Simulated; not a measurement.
# NiSnF6, r2SCAN +U: a self-consistent calculation at fixed positions

Program: an electronic-structure code (development build), plane waves with its own PAW datasets. The cell is strained, with displaced atoms. It was generated, and needn't be a real material.

## Input

Lengths are in Å, energies in eV and positions fractional. Keys for the starting density, mixing and convergence are left out.

```yaml
crystal:
  lattice:
    - [2.543852, 4.413152, 0.034375]
    - [-2.607971, 4.450171, -0.004747]
    - [-2.551762, 1.510959, 4.582489]
  atoms:
    - { symbol: Ni, position: [0.522527, 0.005055, 0.497314] }
    - { symbol: Sn, position: [0.981037, 0.007643, 0.005739] }
    - { symbol: F, position: [0.42737, 0.552778, 0.233818] }
    - { symbol: F, position: [0.99872, 0.189272, 0.236055] }
    - { symbol: F, position: [0.814547, 0.790384, 0.222101] }
    - { symbol: F, position: [0.575001, 0.432708, 0.761957] }
    - { symbol: F, position: [0.956347, 0.828153, 0.765558] }
    - { symbol: F, position: [0.196259, 0.230929, 0.72509] }
kpoints:
  mp_grid: { grid: [4, 5, 4], shift: [0.5, 0.0, 0.5] }
magnetization:
  spin_polarized: true
scf:
  occupations: { method: fermi_dirac }
hamiltonian:
  pseudopotentials: { kind: paw }
  xc: r2scan
  hubbard:
    projectors: all-electron-ortho-atomic
    sites: [{ species: Ni, l: d, u_eff: 1.04 }]
basis:
  ecutwfc: 500
```

## Result

- Free energy: -16742.2613 eV per cell, -2092.7827 eV per atom (its zero depends on the PAW datasets)
- Energy extrapolated to zero smearing: -16742.2613 eV per cell
- Valence electrons: 74
- k-points at the start of the run: 40
- Spin: collinear
- Total spin moment of the cell: about 2.0 μB

Electrons near each atom are the smooth valence density's integral over a sphere (radii in Å: Ni 1.38, Sn 1.40, F 0.96). The spheres may overlap, only waves up to 11 Å⁻¹ are summed, and the values aren't ionic charges. The spin moments are the program's own, from other spheres that don't overlap.

| Atom | Electrons | Spin moment, μB |
|---|---|---|
| Ni 1 | 16.44 | 1.79 |
| Sn 2 | 13.40 | 0.00 |
| F 3 | 6.71 | 0.03 |
| F 4 | 6.76 | 0.01 |
| F 5 | 6.87 | 0.02 |
| F 6 | 6.76 | 0.02 |
| F 7 | 6.76 | 0.03 |
| F 8 | 6.70 | 0.03 |

Eigenvalues of the Hubbard occupation matrices (spin up; spin down):

- Ni 1 3d: 1.00 1.00 1.00 1.00 1.00; 0.08 0.08 1.00 1.00 1.00

Long-wave Fourier components of the smooth valence density, as the integral over the cell of the density times exp(-iG·r), in electrons:

| h k l | d, Å | Re | Im |
|---|---|---|---|
| 0 0 1 | 4.597 | -2.52 | -0.56 |
| 0 1 1 | 4.250 | 0.00 | 1.50 |
| 1 0 0 | 4.234 | 0.70 | 4.96 |
| 1 1 0 | 4.210 | 0.84 | 5.15 |
| 0 1 0 | 3.775 | 19.8 | -1.89 |
| 1 1 1 | 3.739 | 20.8 | -2.35 |
| 1 0 -1 | 3.697 | 19.4 | 1.71 |
| 1 0 1 | 2.742 | 23.9 | 0.21 |
| 0 1 2 | 2.720 | 22.5 | -0.23 |
| 1 1 -1 | 2.712 | 24.5 | 0.79 |
| 1 2 1 | 2.579 | 6.41 | -2.43 |
| 1 -1 -1 | 2.575 | 6.54 | -1.46 |
| 2 1 0 | 2.547 | 3.84 | -1.31 |
| 0 1 -1 | 2.359 | -9.67 | 2.05 |

This state isn't known to be the ground state.
